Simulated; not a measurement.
# BaMoP2O8, a composed functional: a self-consistent calculation at fixed positions

Program: an electronic-structure code (development build), plane waves with its own PAW datasets. The cell is strained, with displaced atoms. It was generated, and needn't be a real material.

## Input

Lengths are in Å, energies in eV and positions fractional. Keys for the starting density, mixing and convergence are left out.

```yaml
crystal:
  lattice:
    - [4.01752, 2.597632, -0.069805]
    - [4.138462, -2.785864, -0.039358]
    - [0.750229, 0.030026, -8.085095]
  atoms:
    - { symbol: Ba, position: [0.00978, 0.991341, 0.00073] }
    - { symbol: Mo, position: [0.993715, 0.005738, 0.503729] }
    - { symbol: P, position: [0.620258, 0.62388, 0.715997] }
    - { symbol: P, position: [0.378311, 0.365931, 0.288489] }
    - { symbol: O, position: [0.29301, 0.760502, 0.687042] }
    - { symbol: O, position: [0.242599, 0.708017, 0.313052] }
    - { symbol: O, position: [0.716323, 0.238363, 0.315039] }
    - { symbol: O, position: [0.755318, 0.281948, 0.68677] }
    - { symbol: O, position: [0.769617, 0.763289, 0.561842] }
    - { symbol: O, position: [0.227449, 0.23935, 0.433051] }
    - { symbol: O, position: [0.687887, 0.6922, 0.888143] }
    - { symbol: O, position: [0.313146, 0.31026, 0.11156] }
kpoints:
  mp_grid: { grid: [4, 4, 3], shift: [0.5, 0.5, 0.0] }
magnetization:
  spin_polarized: false
scf:
  occupations: { method: methfessel_paxton, width: 0.1516 }
  lower_state_search: "off"
hamiltonian:
  pseudopotentials: { kind: paw }
  xc: { exchange: { rpbe: 0.89, slater: 0.11 }, correlation: vwn5 }
basis:
  ecutwfc: 420
```

## Result

- Free energy: -17133.1097 eV per cell, -1427.7591 eV per atom (its zero depends on the PAW datasets)
- Energy extrapolated to zero smearing: -17133.1076 eV per cell
- Valence electrons: 82
- k-points at the start of the run: 24
- Spin: not polarised

Electrons near each atom are the smooth valence density's integral over a sphere (radii in Å: Ba 1.40, Mo 1.40, P 1.39, O 0.95). The spheres may overlap, only waves up to 11 Å⁻¹ are summed, and the values aren't ionic charges.

| Atom | Electrons |
|---|---|
| Ba 1 | 7.31 |
| Mo 2 | 12.93 |
| P 3 | 9.30 |
| P 4 | 9.44 |
| O 5 | 6.02 |
| O 6 | 5.88 |
| O 7 | 5.97 |
| O 8 | 5.89 |
| O 9 | 5.90 |
| O 10 | 5.98 |
| O 11 | 5.86 |
| O 12 | 5.85 |

Long-wave Fourier components of the smooth valence density, as its integral over the cell times exp(-iG·r), in electrons:

| h k l | d, Å | Re | Im |
|---|---|---|---|
| 0 0 1 | 8.074 | -17.0 | 0.10 |
| 0 1 0 | 4.581 | 7.39 | -0.19 |
| 1 0 0 | 4.389 | 6.93 | 0.11 |
| 0 1 1 | 4.072 | -20.7 | 1.18 |
| 1 1 0 | 4.052 | 17.1 | 0.21 |
| 0 0 2 | 4.037 | 4.69 | -0.04 |
| 1 0 1 | 3.970 | -20.8 | -1.02 |
| 0 1 -1 | 3.902 | 7.28 | 0.29 |
| 1 1 1 | 3.786 | 5.09 | 0.34 |
| 1 0 -1 | 3.751 | 6.35 | -0.57 |
| 1 1 -1 | 3.477 | -20.8 | -0.58 |
| 0 1 2 | 3.106 | 13.6 | -0.51 |
| 1 0 2 | 3.076 | 13.9 | 0.20 |
| 1 1 2 | 3.025 | -5.77 | -0.59 |

This state isn't known to be the ground state.
